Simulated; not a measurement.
# Ca6I12, PBE: a self-consistent calculation at fixed positions

Program: an electronic-structure code (development build), plane waves with its own PAW datasets. The cell is a slab in vacuum. It was generated, and needn't be a real material.

## Input

Lengths are in Å, energies in eV and positions fractional. Keys for the starting density, mixing and convergence are left out.

```yaml
crystal:
  lattice:
    - [4.59212, 0.0, 0.0]
    - [2.287532, 14.818775, 0.0]
    - [0.0, 0.0, 27.78531736]
  atoms:
    - { symbol: Ca, position: [0.06142, 0.890392, 0.30591697] }
    - { symbol: Ca, position: [0.312454, 0.454204, 0.38363464] }
    - { symbol: Ca, position: [0.518243, 0.984412, 0.45884944] }
    - { symbol: Ca, position: [0.791413, 0.534461, 0.52036097] }
    - { symbol: Ca, position: [0.99472, 0.065688, 0.5997313] }
    - { symbol: Ca, position: [0.169722, 0.593211, 0.6630311] }
    - { symbol: I, position: [0.625307, 0.034607, 0.34525256] }
    - { symbol: I, position: [0.639794, 0.587065, 0.40630877] }
    - { symbol: I, position: [0.909739, 0.12416, 0.47636112] }
    - { symbol: I, position: [0.170151, 0.670262, 0.56142581] }
    - { symbol: I, position: [0.360076, 0.182743, 0.61230047] }
    - { symbol: I, position: [0.630494, 0.739646, 0.69398396] }
    - { symbol: I, position: [0.960921, 0.25181, 0.34594398] }
    - { symbol: I, position: [0.132404, 0.841656, 0.43304356] }
    - { symbol: I, position: [0.294088, 0.359896, 0.50723107] }
    - { symbol: I, position: [0.545665, 0.922102, 0.58409993] }
    - { symbol: I, position: [0.731839, 0.44925, 0.62010281] }
    - { symbol: I, position: [0.957003, 0.982039, 0.69408303] }
kpoints:
  mp_grid: { grid: [4, 2, 1], shift: [0.5, 0.5, 0.0] }
magnetization:
  spin_polarized: false
scf:
  occupations: { method: fermi_dirac }
  lower_state_search: "off"
hamiltonian:
  pseudopotentials: { kind: paw }
  xc: pbe
efield:
  axis: 3
  dipole_correction: true
basis:
  ecutwfc: 420
```

## Result

- Free energy: -101076.6853 eV per cell, -5615.3714 eV per atom (its zero depends on the PAW datasets)
- Energy extrapolated to zero smearing: -101076.5649 eV per cell
- Valence electrons: 264
- k-points at the start of the run: 4
- Spin: not polarised

Electrons near each atom are the smooth valence density's integral over a sphere (radii in Å: Ca 1.40, I 1.40). The spheres may overlap, only waves up to 11 Å⁻¹ are summed, and the values aren't ionic charges.

| Atom | Electrons |
|---|---|
| Ca 1 | 8.27 |
| Ca 2 | 8.30 |
| Ca 3 | 8.33 |
| Ca 4 | 8.31 |
| Ca 5 | 8.54 |
| Ca 6 | 8.29 |
| I 7 | 15.09 |
| I 8 | 15.16 |
| I 9 | 15.12 |
| I 10 | 15.12 |
| I 11 | 15.20 |
| I 12 | 15.07 |
| I 13 | 15.03 |
| I 14 | 15.11 |
| I 15 | 15.04 |
| I 16 | 15.09 |
| I 17 | 15.11 |
| I 18 | 15.03 |

Long-wave Fourier components of the smooth valence density, as its integral over the cell times exp(-iG·r), in electrons:

| h k l | d, Å | Re | Im |
|---|---|---|---|
| 0 0 1 | 27.785 | -192 | 20.5 |
| 0 1 0 | 14.819 | 24.7 | 5.88 |
| 0 0 2 | 13.893 | 46.1 | -18.1 |
| 0 1 1 | 13.075 | -28.7 | -2.65 |
| 0 1 -1 | 13.075 | 9.61 | 6.83 |
| 0 1 2 | 10.135 | -4.13 | -5.60 |
| 0 1 -2 | 10.135 | -26.5 | -18.0 |
| 0 0 3 | 9.262 | 49.3 | 1.38 |
| 0 1 3 | 7.854 | 32.8 | 1.85 |
| 0 1 -3 | 7.854 | 1.26 | 7.75 |
| 0 2 0 | 7.409 | 32.6 | -10.2 |
| 0 2 1 | 7.159 | -14.7 | 10.8 |
| 0 2 -1 | 7.159 | -36.2 | 8.04 |
| 0 0 4 | 6.946 | -46.6 | 4.71 |

This state isn't known to be the ground state.
